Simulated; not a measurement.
# Ag4Sb4, revPBE: a self-consistent calculation at fixed positions

Program: an electronic-structure code (development build), plane waves with its own PAW datasets. The cell is a slab in vacuum. It was generated, and needn't be a real material.

## Input

Lengths are in Å, energies in eV and positions fractional. Keys for the starting density, mixing and convergence are left out.

```yaml
crystal:
  lattice:
    - [6.658155, 0.0, 0.0]
    - [0.203328, -4.038724, 0.0]
    - [0.0, 0.0, 22.24190576]
  atoms:
    - { symbol: Ag, position: [0.236291, 0.205331, 0.53039561] }
    - { symbol: Ag, position: [0.700579, 0.758831, 0.3821615] }
    - { symbol: Ag, position: [0.299996, 0.247946, 0.38868671] }
    - { symbol: Ag, position: [0.824987, 0.736679, 0.53367672] }
    - { symbol: Sb, position: [0.644081, 0.253669, 0.58637688] }
    - { symbol: Sb, position: [0.14963, 0.723906, 0.6178385] }
    - { symbol: Sb, position: [0.909667, 0.233229, 0.43996343] }
    - { symbol: Sb, position: [0.424741, 0.729954, 0.46854955] }
kpoints:
  mp_grid: { grid: [3, 5, 1], shift: [0.0, 0.5, 0.0] }
magnetization:
  spin_polarized: false
scf:
  occupations: { method: fermi_dirac, width: 0.0132 }
  lower_state_search: "off"
hamiltonian:
  pseudopotentials: { kind: paw }
  xc: revpbe
efield:
  axis: 3
  dipole_correction: true
  amplitude: -0.192
basis:
  ecutwfc: 420
```

## Result

- Free energy: -56344.2365 eV per cell, -7043.0296 eV per atom (its zero depends on the PAW datasets)
- Energy extrapolated to zero smearing: -56344.2343 eV per cell
- Valence electrons: 136
- k-points at the start of the run: 8
- Spin: not polarised

Electrons near each atom are the smooth valence density's integral over a sphere (radii in Å: Ag 1.40, Sb 1.40). The spheres may overlap, only waves up to 11 Å⁻¹ are summed, and the values aren't ionic charges.

| Atom | Electrons |
|---|---|
| Ag 1 | 18.14 |
| Ag 2 | 18.02 |
| Ag 3 | 17.97 |
| Ag 4 | 18.19 |
| Sb 5 | 12.98 |
| Sb 6 | 12.93 |
| Sb 7 | 13.06 |
| Sb 8 | 13.10 |

Long-wave Fourier components of the smooth valence density, as its integral over the cell times exp(-iG·r), in electrons:

| h k l | d, Å | Re | Im |
|---|---|---|---|
| 0 0 1 | 22.242 | -117 | -7.95 |
| 0 0 2 | 11.121 | 70.1 | 10.4 |
| 0 0 3 | 7.414 | -17.5 | -4.86 |
| 1 0 0 | 6.650 | -2.22 | -1.04 |
| 1 0 1 | 6.371 | 4.99 | 8.69 |
| 1 0 -1 | 6.371 | -2.57 | -7.52 |
| 1 0 2 | 5.707 | -2.77 | -11.2 |
| 1 0 -2 | 5.707 | 5.44 | 11.6 |
| 0 0 4 | 5.561 | -18.8 | -6.47 |
| 1 0 3 | 4.950 | -3.84 | 8.33 |
| 1 0 -3 | 4.950 | -4.37 | -8.43 |
| 0 0 5 | 4.448 | 28.6 | 18.2 |
| 1 0 4 | 4.266 | 10.7 | -3.62 |
| 1 0 -4 | 4.266 | 0.37 | -0.16 |

This state isn't known to be the ground state.
